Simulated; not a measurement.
# Mo2C3Tb2, PBE +U: a self-consistent calculation at fixed positions

Program: an electronic-structure code (development build), plane waves with its own PAW datasets. The cell is a known structure type with other elements put in, at an estimated volume. It was generated, and needn't be a real material.

## Input

Lengths are in Å, energies in eV and positions fractional. Keys for the starting density, mixing and convergence are left out.

```yaml
crystal:
  lattice:
    - [0.0, 3.384643, 0.0]
    - [5.911976, -1.692322, 0.0]
    - [2.092785, 0.0, -5.373244]
  atoms:
    - { symbol: Mo, position: [0.1516, 0.3032, 0.6722] }
    - { symbol: Mo, position: [0.8484, 0.6968, 0.3278] }
    - { symbol: C, position: [0.0, 0.0, 0.0] }
    - { symbol: Tb, position: [0.3896, 0.7792, 0.8278] }
    - { symbol: Tb, position: [0.6104, 0.2208, 0.1722] }
    - { symbol: C, position: [0.7511, 0.5022, 0.7382] }
    - { symbol: C, position: [0.2489, 0.4978, 0.2618] }
kpoints:
  mp_grid: { grid: [6, 3, 4], shift: [0.5, 0.0, 0.0] }
magnetization:
  spin_polarized: false
scf:
  occupations: { method: fermi_dirac, width: 0.0129 }
hamiltonian:
  pseudopotentials: { kind: paw }
  xc: pbe
  hubbard:
    projectors: all-electron-ortho-atomic
    sites:
      - { species: Mo, l: d, u_eff: 2.05 }
      - { species: Tb, l: f, u_eff: 4.78 }
basis:
  ecutwfc: 420
```

## Result

- Free energy: -30535.6030 eV per cell, -4362.2290 eV per atom (its zero depends on the PAW datasets)
- Energy extrapolated to zero smearing: -30535.6027 eV per cell
- Valence electrons: 78
- k-points at the start of the run: 36
- Spin: not polarised

Electrons near each atom are the smooth valence density's integral over a sphere (radii in Å: Mo 1.40, C 1.06, Tb 1.40). The spheres may overlap, only waves up to 11 Å⁻¹ are summed, and the values aren't ionic charges.

| Atom | Electrons |
|---|---|
| Mo 1 | 12.82 |
| Mo 2 | 12.82 |
| C 3 | 3.84 |
| Tb 4 | 16.89 |
| Tb 5 | 16.89 |
| C 6 | 3.81 |
| C 7 | 3.81 |

Eigenvalues of the Hubbard occupation matrices (for one spin):

- Mo 1 4d: 0.42 0.45 0.51 0.52 0.58
- Mo 2 4d: 0.42 0.45 0.51 0.52 0.58
- Tb 4 4f: 0.02 0.03 0.04 0.99 1.00 1.00 1.00
- Tb 5 4f: 0.02 0.03 0.04 0.99 1.00 1.00 1.00

Long-wave Fourier components of the smooth valence density, as its integral over the cell times exp(-iG·r), in electrons:

| h k l | d, Å | Re | Im |
|---|---|---|---|
| 0 1 0 | 5.509 | -5.20 | 0.00 |
| 0 0 1 | 5.373 | 7.17 | 0.00 |
| 0 1 1 | 4.819 | 1.38 | 0.00 |
| 0 1 -1 | 3.295 | 15.2 | 0.00 |
| 1 0 0 | 3.235 | -6.48 | 0.00 |
| 1 -1 0 | 3.235 | -6.50 | 0.00 |
| 0 2 1 | 2.919 | -17.6 | 0.00 |
| 1 0 1 | 2.912 | 8.92 | 0.00 |
| 1 -1 -1 | 2.912 | 8.90 | 0.00 |
| 0 1 2 | 2.858 | -22.2 | 0.00 |
| 0 2 0 | 2.754 | -24.5 | 0.00 |
| 0 0 2 | 2.687 | -21.3 | 0.00 |
| 1 0 -1 | 2.650 | -26.3 | 0.00 |
| 1 -1 1 | 2.650 | -26.3 | 0.00 |

This state isn't known to be the ground state.
